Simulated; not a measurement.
# ReCl, revPBE: a self-consistent calculation at fixed positions

Program: an electronic-structure code (development build), plane waves with its own PAW datasets. The cell is a crystal's, with a point defect. It was generated, and needn't be a real material.

## Input

Lengths are in Å, energies in eV and positions fractional. Keys for the starting density, mixing and convergence are left out.

```yaml
crystal:
  lattice:
    - [-4.563608, 2.244902, 2.230085]
    - [2.292881, -0.002052, 2.254291]
    - [2.289673, 2.259486, 0.001155]
  atoms:
    - { symbol: Re, position: [0.026284, 0.973461, 0.06102] }
    - { symbol: Cl, position: [0.48094, 0.510445, 0.464082] }
kpoints:
  mp_grid: { grid: [4, 7, 7], shift: [0.0, 0.5, 0.5] }
magnetization:
  spin_polarized: false
scf:
  occupations: { method: cold, width: 0.069 }
  lower_state_search: "off"
hamiltonian:
  pseudopotentials: { kind: paw }
  xc: revpbe
basis:
  ecutwfc: 420
```

## Result

- Free energy: -11955.4330 eV per cell, -5977.7165 eV per atom (its zero depends on the PAW datasets)
- Energy extrapolated to zero smearing: -11955.4317 eV per cell
- Valence electrons: 22
- k-points at the start of the run: 99
- Spin: not polarised

Electrons near each atom are the smooth valence density's integral over a sphere (radii in Å: Re 1.40, Cl 1.28). The spheres may overlap, only waves up to 11 Å⁻¹ are summed, and the values aren't ionic charges.

| Atom | Electrons |
|---|---|
| Re 1 | 12.89 |
| Cl 2 | 6.04 |

Long-wave Fourier components of the smooth valence density, as its integral over the cell times exp(-iG·r), in electrons:

| h k l | d, Å | Re | Im |
|---|---|---|---|
| 1 0 0 | 5.205 | 6.28 | -2.61 |
| 1 -1 -1 | 2.755 | 4.25 | 0.49 |
| 0 0 1 | 2.728 | 3.77 | -3.36 |
| 0 1 0 | 2.723 | 4.11 | 1.38 |
| 1 -1 0 | 2.620 | 9.13 | -1.75 |
| 0 1 1 | 2.617 | 9.34 | -1.06 |
| 1 0 -1 | 2.615 | 9.33 | 1.16 |
| 2 0 0 | 2.602 | 9.41 | -1.58 |
| 2 -1 -1 | 2.287 | 7.73 | -0.50 |
| 1 0 1 | 2.256 | 6.63 | -2.27 |
| 1 1 0 | 2.248 | 7.52 | 0.10 |
| 2 -1 0 | 2.084 | 2.84 | -2.86 |
| 2 0 -1 | 2.077 | 3.36 | 0.17 |
| 1 1 1 | 2.067 | 3.04 | -2.27 |

This state isn't known to be the ground state.
